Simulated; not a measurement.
# Si2Hf2Cd2, LDA: a self-consistent calculation at fixed positions

Program: an electronic-structure code (development build), plane waves with its own PAW datasets. The cell is a known structure type with other elements put in, at an estimated volume. It was generated, and needn't be a real material.

## Input

Lengths are in Å, energies in eV and positions fractional. Keys for the starting density, mixing and convergence are left out.

```yaml
crystal:
  lattice:
    - [3.585313, 0.0, 0.0]
    - [0.0, 3.585313, 0.0]
    - [0.0, 0.0, 9.224508]
  atoms:
    - { symbol: Si, position: [0.0, 0.0, 0.0] }
    - { symbol: Si, position: [0.5, 0.5, 0.0] }
    - { symbol: Hf, position: [0.0, 0.5, 0.225] }
    - { symbol: Hf, position: [0.5, 0.0, 0.775] }
    - { symbol: Cd, position: [0.0, 0.5, 0.636] }
    - { symbol: Cd, position: [0.5, 0.0, 0.364] }
kpoints:
  mp_grid: { grid: [5, 5, 2], shift: [0.0, 0.0, 0.5] }
magnetization:
  spin_polarized: false
scf:
  occupations: { method: methfessel_paxton, width: 0.056 }
  lower_state_search: "off"
hamiltonian:
  pseudopotentials: { kind: paw }
  xc: lda
basis:
  ecutwfc: 420
```

## Result

- Free energy: -48407.0974 eV per cell, -8067.8496 eV per atom (its zero depends on the PAW datasets)
- Energy extrapolated to zero smearing: -48407.0958 eV per cell
- Valence electrons: 100
- k-points at the start of the run: 6
- Spin: not polarised

Electrons near each atom are the smooth valence density's integral over a sphere (radii in Å: Si 1.40, Hf 1.40, Cd 1.40). The spheres may overlap, only waves up to 11 Å⁻¹ are summed, and the values aren't ionic charges.

| Atom | Electrons |
|---|---|
| Si 1 | 3.64 |
| Si 2 | 3.64 |
| Hf 3 | 24.08 |
| Hf 4 | 24.08 |
| Cd 5 | 18.91 |
| Cd 6 | 18.91 |

Long-wave Fourier components of the smooth valence density, as its integral over the cell times exp(-iG·r), in electrons:

| h k l | d, Å | Re | Im |
|---|---|---|---|
| 0 0 1 | 9.225 | -10.2 | 0.00 |
| 0 0 2 | 4.612 | -40.8 | 0.00 |
| 0 1 1 | 3.342 | 0.00 | 14.9 |
| 0 1 -1 | 3.342 | 0.00 | -14.9 |
| 1 0 1 | 3.342 | 0.00 | -14.9 |
| 1 0 -1 | 3.342 | 0.00 | 14.9 |
| 0 0 3 | 3.075 | 8.99 | 0.00 |
| 0 1 2 | 2.831 | 0.00 | 36.0 |
| 0 1 -2 | 2.831 | 0.00 | -36.0 |
| 1 0 2 | 2.831 | 0.00 | -36.0 |
| 1 0 -2 | 2.831 | 0.00 | 36.0 |
| 1 1 0 | 2.535 | -52.8 | 0.00 |
| 1 -1 0 | 2.535 | -52.8 | 0.00 |
| 1 1 1 | 2.445 | 11.2 | 0.00 |

This state isn't known to be the ground state.
